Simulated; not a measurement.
# S4ClCu3, r2SCAN: a self-consistent calculation at fixed positions

Program: an electronic-structure code (development build), plane waves with its own PAW datasets. The cell is a known structure type with other elements put in, then strained and with its atoms displaced. It was generated, and needn't be a real material.

## Input

Lengths are in Å, energies in eV and positions fractional. Keys for the starting density, mixing and convergence are left out.

```yaml
crystal:
  lattice:
    - [3.677317, 2.051764, 3.247329]
    - [-3.736726, 2.034086, 3.32122]
    - [-0.045014, -4.233586, 3.374809]
  atoms:
    - { symbol: S, position: [0.254034, 0.246934, 0.252317] }
    - { symbol: Cl, position: [0.604367, 0.62433, 0.557055] }
    - { symbol: Cu, position: [0.796713, 0.23188, 0.763306] }
    - { symbol: Cu, position: [0.776801, 0.758344, 0.226438] }
    - { symbol: Cu, position: [0.228083, 0.762661, 0.748276] }
    - { symbol: S, position: [0.980196, 0.451213, 0.014245] }
    - { symbol: S, position: [0.992681, 0.921899, 0.47115] }
    - { symbol: S, position: [0.468254, 0.967089, 0.029339] }
kpoints:
  mp_grid: { grid: [4, 4, 4], shift: [0.5, 0.5, 0.0] }
magnetization:
  spin_polarized: true
scf:
  occupations: { method: gaussian, width: 0.0168 }
hamiltonian:
  pseudopotentials: { kind: paw }
  xc: r2scan
basis:
  ecutwfc: 500
```

## Result

- Free energy: -24600.6110 eV per cell, -3075.0764 eV per atom (its zero depends on the PAW datasets)
- Energy extrapolated to zero smearing: -24600.6110 eV per cell
- Valence electrons: 88
- k-points at the start of the run: 32
- Spin: collinear, with every site's spin moment under 0.01 μB

Electrons near each atom are the smooth valence density's integral over a sphere (radii in Å: S 1.32, Cl 1.28, Cu 1.40). The spheres may overlap, only waves up to 11 Å⁻¹ are summed, and the values aren't ionic charges.

| Atom | Electrons |
|---|---|
| S 1 | 5.20 |
| Cl 2 | 6.45 |
| Cu 3 | 18.40 |
| Cu 4 | 19.27 |
| Cu 5 | 18.68 |
| S 6 | 5.43 |
| S 7 | 5.52 |
| S 8 | 5.36 |

Long-wave Fourier components of the smooth valence density, as its integral over the cell times exp(-iG·r), in electrons:

| h k l | d, Å | Re | Im |
|---|---|---|---|
| 0 0 1 | 5.377 | 3.04 | 12.8 |
| 0 1 0 | 5.370 | 4.54 | 18.5 |
| 1 0 0 | 5.300 | 10.3 | 15.2 |
| 0 1 1 | 3.987 | 11.8 | -4.18 |
| 1 0 1 | 3.913 | 12.4 | 3.49 |
| 1 1 0 | 3.841 | 9.96 | -3.94 |
| 1 -1 0 | 3.706 | -10.3 | 0.61 |
| 1 0 -1 | 3.650 | -10.9 | -1.80 |
| 0 1 -1 | 3.636 | -11.2 | -4.16 |
| 1 1 1 | 3.313 | -3.02 | 47.9 |
| 1 -1 -1 | 3.073 | -5.21 | 44.8 |
| 1 -1 1 | 3.031 | -14.4 | -41.6 |
| 1 1 -1 | 2.967 | -14.2 | -45.2 |
| 0 0 2 | 2.688 | -34.6 | -4.21 |

This state isn't known to be the ground state.
